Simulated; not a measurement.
# LuTi, r2SCAN: a self-consistent calculation at fixed positions

Program: an electronic-structure code (development build), plane waves with its own PAW datasets. The cell is a known structure type with other elements put in, at an estimated volume. It was generated, and needn't be a real material.

## Input

Lengths are in Å, energies in eV and positions fractional. Keys for the starting density, mixing and convergence are left out.

```yaml
crystal:
  lattice:
    - [3.61041541, 0.0, 0.0]
    - [0.0, 3.61041541, 0.0]
    - [0.0, 0.0, 3.61041541]
  atoms:
    - { symbol: Lu, position: [0.0, 0.0, 0.0] }
    - { symbol: Ti, position: [0.5, 0.5, 0.5] }
kpoints:
  mp_grid: { grid: [5, 5, 5], shift: [0.5, 0.5, 0.5] }
magnetization:
  spin_polarized: false
scf:
  occupations: { method: fermi_dirac }
  lower_state_search: "off"
hamiltonian:
  pseudopotentials: { kind: paw }
  xc: r2scan
basis:
  ecutwfc: 500
```

## Result

- Free energy: -17247.4381 eV per cell, -8623.7191 eV per atom (its zero depends on the PAW datasets)
- Energy extrapolated to zero smearing: -17247.3611 eV per cell
- Valence electrons: 37
- k-points at the start of the run: 10
- Spin: not polarised

Electrons near each atom are the smooth valence density's integral over a sphere (radii in Å: Lu 1.40, Ti 1.40). The spheres may overlap, only waves up to 11 Å⁻¹ are summed, and the values aren't ionic charges.

| Atom | Electrons |
|---|---|
| Lu 1 | 22.88 |
| Ti 2 | 10.66 |

Long-wave Fourier components of the smooth valence density, as its integral over the cell times exp(-iG·r), in electrons:

| h k l | d, Å | Re | Im |
|---|---|---|---|
| 0 0 1 | 3.610 | 10.6 | 0.00 |
| 0 1 0 | 3.610 | 10.6 | 0.00 |
| 1 0 0 | 3.610 | 10.6 | 0.00 |
| 0 1 1 | 2.553 | 21.7 | 0.00 |
| 0 1 -1 | 2.553 | 21.7 | 0.00 |
| 1 0 1 | 2.553 | 21.7 | 0.00 |
| 1 0 -1 | 2.553 | 21.7 | 0.00 |
| 1 1 0 | 2.553 | 21.7 | 0.00 |
| 1 -1 0 | 2.553 | 21.7 | 0.00 |
| 1 1 1 | 2.084 | 8.12 | 0.00 |
| 1 1 -1 | 2.084 | 8.12 | 0.00 |
| 1 -1 1 | 2.084 | 8.12 | 0.00 |
| 1 -1 -1 | 2.084 | 8.12 | 0.00 |
| 0 0 2 | 1.805 | 15.6 | 0.00 |

This state isn't known to be the ground state.
